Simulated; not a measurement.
# CsNdAu2, PBE: a self-consistent calculation at fixed positions

Program: an electronic-structure code (development build), plane waves with its own PAW datasets. The cell is a known structure type with other elements put in, then strained and with its atoms displaced. It was generated, and needn't be a real material.

## Input

Lengths are in Å, energies in eV and positions fractional. Keys for the starting density, mixing and convergence are left out.

```yaml
crystal:
  lattice:
    - [2.203488, 3.694473, 0.045817]
    - [-2.009395, 3.582414, -0.011518]
    - [-1.964169, 1.194747, 8.589021]
  atoms:
    - { symbol: Cs, position: [0.497403, 0.990677, 0.505336] }
    - { symbol: Nd, position: [0.999202, 0.029035, 0.003224] }
    - { symbol: Au, position: [0.258799, 0.467228, 0.80048] }
    - { symbol: Au, position: [0.73921, 0.551772, 0.197288] }
kpoints:
  mp_grid: { grid: [5, 5, 2], shift: [0.0, 0.0, 0.0] }
magnetization:
  spin_polarized: false
scf:
  occupations: { method: fermi_dirac }
  lower_state_search: "off"
hamiltonian:
  pseudopotentials: { kind: paw }
  xc: pbe
basis:
  ecutwfc: 420
```

## Result

- Free energy: -39300.1868 eV per cell, -9825.0467 eV per atom (its zero depends on the PAW datasets)
- Energy extrapolated to zero smearing: -39299.8268 eV per cell
- Valence electrons: 61
- k-points at the start of the run: 26
- Spin: not polarised

Electrons near each atom are the smooth valence density's integral over a sphere (radii in Å: Cs 1.40, Nd 1.40, Au 1.40). The spheres may overlap, only waves up to 11 Å⁻¹ are summed, and the values aren't ionic charges.

| Atom | Electrons |
|---|---|
| Cs 1 | 6.70 |
| Nd 2 | 11.56 |
| Au 3 | 17.85 |
| Au 4 | 17.86 |

Long-wave Fourier components of the smooth valence density, as its integral over the cell times exp(-iG·r), in electrons:

| h k l | d, Å | Re | Im |
|---|---|---|---|
| 0 0 1 | 8.610 | 16.3 | 0.08 |
| 0 0 2 | 4.305 | -9.60 | -1.05 |
| 1 0 0 | 3.704 | 2.25 | -0.04 |
| 1 1 0 | 3.595 | -1.71 | -1.40 |
| 1 0 -1 | 3.556 | -13.9 | 0.42 |
| 0 1 1 | 3.518 | 2.10 | -1.58 |
| 1 1 1 | 3.506 | -14.7 | -0.16 |
| 0 1 0 | 3.448 | -13.9 | 0.33 |
| 1 0 1 | 3.267 | 34.0 | 0.14 |
| 1 1 -1 | 3.156 | 31.2 | -2.00 |
| 0 1 2 | 3.094 | 32.1 | -2.53 |
| 1 0 -2 | 2.985 | -9.41 | 0.16 |
| 1 1 2 | 2.984 | -6.63 | -1.06 |
| 0 1 -1 | 2.957 | -9.36 | -0.46 |

This state isn't known to be the ground state.
